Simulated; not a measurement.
# BiNaBa4O8, r2SCAN: a self-consistent calculation at fixed positions

Program: an electronic-structure code (development build), plane waves with its own PAW datasets. The cell is a known structure type with other elements put in, then strained and with its atoms displaced. It was generated, and needn't be a real material.

## Input

Lengths are in Å, energies in eV and positions fractional. Keys for the starting density, mixing and convergence are left out.

```yaml
crystal:
  lattice:
    - [0.033822, 6.002803, -0.10672]
    - [5.79567, 0.033822, -0.047511]
    - [2.976312, 3.156603, -7.813108]
  atoms:
    - { symbol: Bi, position: [0.998038, 0.974746, 0.00405] }
    - { symbol: Na, position: [0.492343, 0.493409, 0.994111] }
    - { symbol: Ba, position: [0.620162, 0.115447, 0.7693] }
    - { symbol: Ba, position: [0.117021, 0.61399, 0.762956] }
    - { symbol: Ba, position: [0.376027, 0.87725, 0.252832] }
    - { symbol: Ba, position: [0.88631, 0.382745, 0.231574] }
    - { symbol: O, position: [0.346775, 0.344649, 0.305553] }
    - { symbol: O, position: [0.64643, 0.643505, 0.712396] }
    - { symbol: O, position: [0.247151, 0.265142, 0.487469] }
    - { symbol: O, position: [0.746018, 0.752754, 0.508473] }
    - { symbol: O, position: [0.241268, 0.233696, 0.004737] }
    - { symbol: O, position: [0.23646, 0.770527, 0.001946] }
    - { symbol: O, position: [0.757354, 0.768281, 0.003232] }
    - { symbol: O, position: [0.766215, 0.22695, 0.997367] }
kpoints:
  mp_grid: { grid: [3, 4, 3], shift: [0.5, 0.0, 0.0] }
magnetization:
  spin_polarized: false
scf:
  occupations: { method: fermi_dirac }
  lower_state_search: "off"
hamiltonian:
  pseudopotentials: { kind: paw }
  xc: r2scan
basis:
  ecutwfc: 500
```

## Result

- Free energy: -42306.6375 eV per cell, -3021.9027 eV per atom (its zero depends on the PAW datasets)
- Energy extrapolated to zero smearing: -42306.5535 eV per cell
- Valence electrons: 112
- k-points at the start of the run: 19
- Spin: not polarised

Electrons near each atom are the smooth valence density's integral over a sphere (radii in Å: Bi 1.40, Na 1.40, Ba 1.40, O 0.95). The spheres may overlap, only waves up to 11 Å⁻¹ are summed, and the values aren't ionic charges.

| Atom | Electrons |
|---|---|
| Bi 1 | 13.83 |
| Na 2 | 8.77 |
| Ba 3 | 7.36 |
| Ba 4 | 7.35 |
| Ba 5 | 7.34 |
| Ba 6 | 7.36 |
| O 7 | 5.74 |
| O 8 | 5.58 |
| O 9 | 5.67 |
| O 10 | 5.47 |
| O 11 | 5.71 |
| O 12 | 5.84 |
| O 13 | 5.81 |
| O 14 | 5.74 |

Long-wave Fourier components of the smooth valence density, as its integral over the cell times exp(-iG·r), in electrons:

| h k l | d, Å | Re | Im |
|---|---|---|---|
| 0 0 1 | 7.732 | 32.7 | -0.28 |
| 1 0 1 | 5.662 | -2.02 | -0.06 |
| 1 0 0 | 5.528 | -0.72 | -0.55 |
| 0 1 1 | 5.455 | -0.61 | 0.25 |
| 0 1 0 | 5.398 | -0.78 | 1.39 |
| 1 1 1 | 4.191 | 17.1 | 2.72 |
| 1 -1 0 | 4.145 | 17.4 | -0.16 |
| 1 0 2 | 3.980 | 14.9 | -3.17 |
| 0 1 2 | 3.882 | 15.0 | 0.40 |
| 0 0 2 | 3.866 | 19.8 | 1.76 |
| 1 0 -1 | 3.843 | 14.9 | 1.75 |
| 0 1 -1 | 3.821 | 14.5 | 1.89 |
| 1 1 2 | 3.742 | 2.71 | 3.14 |
| 1 -1 1 | 3.674 | 2.39 | -1.94 |

This state isn't known to be the ground state.
